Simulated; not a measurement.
# Fe2Ti4O10, PBE: a self-consistent calculation at fixed positions

Program: an electronic-structure code (development build), plane waves with its own PAW datasets. The cell is strained, with displaced atoms. It was generated, and needn't be a real material.

## Input

Lengths are in Å, energies in eV and positions fractional. Keys for the starting density, mixing and convergence are left out.

```yaml
crystal:
  lattice:
    - [3.742656, 0.005761, 0.04213]
    - [1.863803, -4.841415, 0.026471]
    - [-0.113211, 0.011121, -10.071126]
  atoms:
    - { symbol: Fe, position: [0.213556, 0.600277, 0.742146] }
    - { symbol: Fe, position: [0.822533, 0.388032, 0.246588] }
    - { symbol: Ti, position: [0.135096, 0.727555, 0.430311] }
    - { symbol: Ti, position: [0.851789, 0.292955, 0.931054] }
    - { symbol: Ti, position: [0.877775, 0.265716, 0.567621] }
    - { symbol: Ti, position: [0.131871, 0.724674, 0.063839] }
    - { symbol: O, position: [0.799157, 0.439445, 0.747215] }
    - { symbol: O, position: [0.207507, 0.557552, 0.247484] }
    - { symbol: O, position: [0.076267, 0.88955, 0.891828] }
    - { symbol: O, position: [0.932967, 0.104492, 0.381528] }
    - { symbol: O, position: [0.946481, 0.099146, 0.11083] }
    - { symbol: O, position: [0.061704, 0.911559, 0.607891] }
    - { symbol: O, position: [0.300211, 0.374112, 0.935716] }
    - { symbol: O, position: [0.676513, 0.61462, 0.435337] }
    - { symbol: O, position: [0.682249, 0.632156, 0.064313] }
    - { symbol: O, position: [0.317051, 0.365659, 0.567809] }
kpoints:
  mp_grid: { grid: [5, 4, 2], shift: [0.5, 0.0, 0.5] }
magnetization:
  spin_polarized: false
scf:
  occupations: { method: fermi_dirac }
  lower_state_search: "off"
hamiltonian:
  pseudopotentials: { kind: paw }
  xc: pbe
basis:
  ecutwfc: 420
```

## Result

- Free energy: -24646.5414 eV per cell, -1540.4088 eV per atom (its zero depends on the PAW datasets)
- Energy extrapolated to zero smearing: -24646.3905 eV per cell
- Valence electrons: 140
- k-points at the start of the run: 20
- Spin: not polarised

Electrons near each atom are the smooth valence density's integral over a sphere (radii in Å: Fe 1.40, Ti 1.40, O 0.95). The spheres may overlap, only waves up to 11 Å⁻¹ are summed, and the values aren't ionic charges.

| Atom | Electrons |
|---|---|
| Fe 1 | 15.85 |
| Fe 2 | 16.02 |
| Ti 3 | 11.80 |
| Ti 4 | 11.80 |
| Ti 5 | 12.20 |
| Ti 6 | 12.07 |
| O 7 | 5.73 |
| O 8 | 5.72 |
| O 9 | 5.69 |
| O 10 | 5.71 |
| O 11 | 5.72 |
| O 12 | 5.77 |
| O 13 | 5.78 |
| O 14 | 5.76 |
| O 15 | 5.78 |
| O 16 | 5.77 |

Long-wave Fourier components of the smooth valence density, as its integral over the cell times exp(-iG·r), in electrons:

| h k l | d, Å | Re | Im |
|---|---|---|---|
| 0 0 1 | 10.069 | -0.07 | -0.09 |
| 0 0 2 | 5.035 | 5.40 | -1.82 |
| 0 1 0 | 4.844 | -35.4 | -1.19 |
| 0 1 -1 | 4.369 | -1.06 | 1.93 |
| 0 1 1 | 4.362 | -1.25 | -0.09 |
| 0 1 -2 | 3.495 | 18.7 | 1.52 |
| 1 0 0 | 3.494 | 42.2 | -1.73 |
| 1 1 0 | 3.487 | 40.1 | -1.93 |
| 0 1 2 | 3.487 | 17.6 | 1.43 |
| 0 0 3 | 3.356 | 2.54 | 0.97 |
| 1 0 -1 | 3.322 | -15.6 | 3.23 |
| 1 1 -1 | 3.317 | 11.8 | -1.23 |
| 1 0 1 | 3.281 | 15.5 | -1.79 |
| 1 1 1 | 3.273 | -14.1 | 0.66 |

This state isn't known to be the ground state.
